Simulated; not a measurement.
# K2Zn2P2, r2SCAN: a self-consistent calculation at fixed positions

Program: an electronic-structure code (development build), plane waves with its own PAW datasets. The cell is a known structure type with other elements put in, then strained and with its atoms displaced. It was generated, and needn't be a real material.

## Input

Lengths are in Å, energies in eV and positions fractional. Keys for the starting density, mixing and convergence are left out.

```yaml
crystal:
  lattice:
    - [4.127855, 0.119882, 0.033842]
    - [-1.960106, 3.442016, 0.005019]
    - [0.081877, 0.061294, 9.625058]
  atoms:
    - { symbol: K, position: [0.998459, 0.021819, 0.008588] }
    - { symbol: K, position: [0.003926, 0.008203, 0.502978] }
    - { symbol: Zn, position: [0.310418, 0.64288, 0.751661] }
    - { symbol: Zn, position: [0.647124, 0.311821, 0.264259] }
    - { symbol: P, position: [0.335736, 0.662978, 0.239658] }
    - { symbol: P, position: [0.659198, 0.336083, 0.742787] }
kpoints:
  mp_grid: { grid: [5, 5, 2], shift: [0.5, 0.5, 0.5] }
magnetization:
  spin_polarized: false
scf:
  occupations: { method: fermi_dirac, width: 0.1194 }
  lower_state_search: "off"
hamiltonian:
  pseudopotentials: { kind: paw }
  xc: r2scan
basis:
  ecutwfc: 500
```

## Result

- Free energy: -11257.8972 eV per cell, -1876.3162 eV per atom (its zero depends on the PAW datasets)
- Energy extrapolated to zero smearing: -11257.8971 eV per cell
- Valence electrons: 52
- k-points at the start of the run: 25
- Spin: not polarised

Electrons near each atom are the smooth valence density's integral over a sphere (radii in Å: K 1.40, Zn 1.40, P 1.39). The spheres may overlap, only waves up to 11 Å⁻¹ are summed, and the values aren't ionic charges.

| Atom | Electrons |
|---|---|
| K 1 | 7.87 |
| K 2 | 7.88 |
| Zn 3 | 11.43 |
| Zn 4 | 11.44 |
| P 5 | 4.60 |
| P 6 | 4.58 |

Long-wave Fourier components of the smooth valence density, as the integral over the cell of the density times exp(-iG·r), in electrons:

| h k l | d, Å | Re | Im |
|---|---|---|---|
| 0 0 1 | 9.623 | -0.83 | -0.24 |
| 0 0 2 | 4.812 | -13.7 | 0.26 |
| 1 0 0 | 3.646 | -0.05 | -1.33 |
| 0 1 0 | 3.497 | -0.26 | -2.37 |
| 1 -1 0 | 3.464 | 0.03 | 1.04 |
| 1 0 1 | 3.433 | 11.8 | 1.03 |
| 1 0 -1 | 3.386 | -11.0 | -2.54 |
| 0 1 1 | 3.300 | -11.1 | -1.81 |
| 0 1 -1 | 3.275 | 11.4 | 2.90 |
| 1 -1 1 | 3.267 | -10.9 | 1.60 |
| 1 -1 -1 | 3.251 | 11.5 | 1.63 |
| 0 0 3 | 3.208 | 1.89 | -0.88 |
| 1 0 2 | 2.935 | 18.6 | -0.32 |
| 1 0 -2 | 2.878 | 20.4 | 2.57 |

This state isn't known to be the ground state.
